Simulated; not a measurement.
# Rb2Br6W, r2SCAN: a self-consistent calculation at fixed positions

Program: an electronic-structure code (development build), plane waves with its own PAW datasets. The cell matches entry 8104193 of the Crystallography Open Database, at 0.989 times its volume per atom.

## Input

Lengths are in Å, energies in eV and positions fractional. Keys for the starting density, mixing and convergence are left out.

```yaml
crystal:
  lattice:
    - [0.0, 5.224504, 5.224504]
    - [5.224504, 0.0, 5.224504]
    - [5.224504, 5.224504, 0.0]
  atoms:
    - { symbol: Rb, position: [0.25, 0.25, 0.25] }
    - { symbol: Rb, position: [0.75, 0.75, 0.75] }
    - { symbol: Br, position: [0.75979, 0.24021, 0.24021] }
    - { symbol: Br, position: [0.24021, 0.75979, 0.24021] }
    - { symbol: Br, position: [0.24021, 0.75979, 0.75979] }
    - { symbol: Br, position: [0.75979, 0.24021, 0.75979] }
    - { symbol: Br, position: [0.24021, 0.24021, 0.75979] }
    - { symbol: Br, position: [0.75979, 0.75979, 0.24021] }
    - { symbol: W, position: [0.0, 0.0, 0.0] }
kpoints:
  mp_grid: { grid: [3, 3, 3], shift: [0.0, 0.0, 0.0] }
magnetization:
  spin_polarized: false
scf:
  occupations: { method: gaussian, width: 0.282 }
  lower_state_search: "off"
hamiltonian:
  pseudopotentials: { kind: paw }
  xc: r2scan
basis:
  ecutwfc: 500
```

## Result

- Free energy: -33721.3112 eV per cell, -3746.8124 eV per atom (its zero depends on the PAW datasets)
- Energy extrapolated to zero smearing: -33721.1481 eV per cell
- Valence electrons: 74
- k-points at the start of the run: 4
- Spin: not polarised

Electrons near each atom are the smooth valence density's integral over a sphere (radii in Å: Rb 1.40, Br 1.40, W 1.40). The spheres may overlap, only waves up to 11 Å⁻¹ are summed, and the values aren't ionic charges.

| Atom | Electrons |
|---|---|
| Rb 1 | 7.45 |
| Rb 2 | 7.45 |
| Br 3 | 6.16 |
| Br 4 | 6.16 |
| Br 5 | 6.16 |
| Br 6 | 6.16 |
| Br 7 | 6.16 |
| Br 8 | 6.16 |
| W 9 | 12.33 |

Long-wave Fourier components of the smooth valence density, as its integral over the cell times exp(-iG·r), in electrons:

| h k l | d, Å | Re | Im |
|---|---|---|---|
| 0 0 1 | 6.033 | 13.7 | 0.00 |
| 0 1 0 | 6.033 | 13.7 | 0.00 |
| 1 0 0 | 6.033 | 13.7 | 0.00 |
| 1 1 1 | 6.033 | 13.7 | 0.00 |
| 0 1 1 | 5.224 | 8.28 | 0.00 |
| 1 0 1 | 5.224 | 8.28 | 0.00 |
| 1 1 0 | 5.224 | 8.28 | 0.00 |
| 0 1 -1 | 3.694 | 11.4 | 0.00 |
| 1 0 -1 | 3.694 | 11.4 | 0.00 |
| 1 1 2 | 3.694 | 11.4 | 0.00 |
| 1 2 1 | 3.694 | 11.4 | 0.00 |
| 1 -1 0 | 3.694 | 11.4 | 0.00 |
| 2 1 1 | 3.694 | 11.4 | 0.00 |
| 0 1 2 | 3.151 | 7.24 | 0.00 |

This state isn't known to be the ground state.
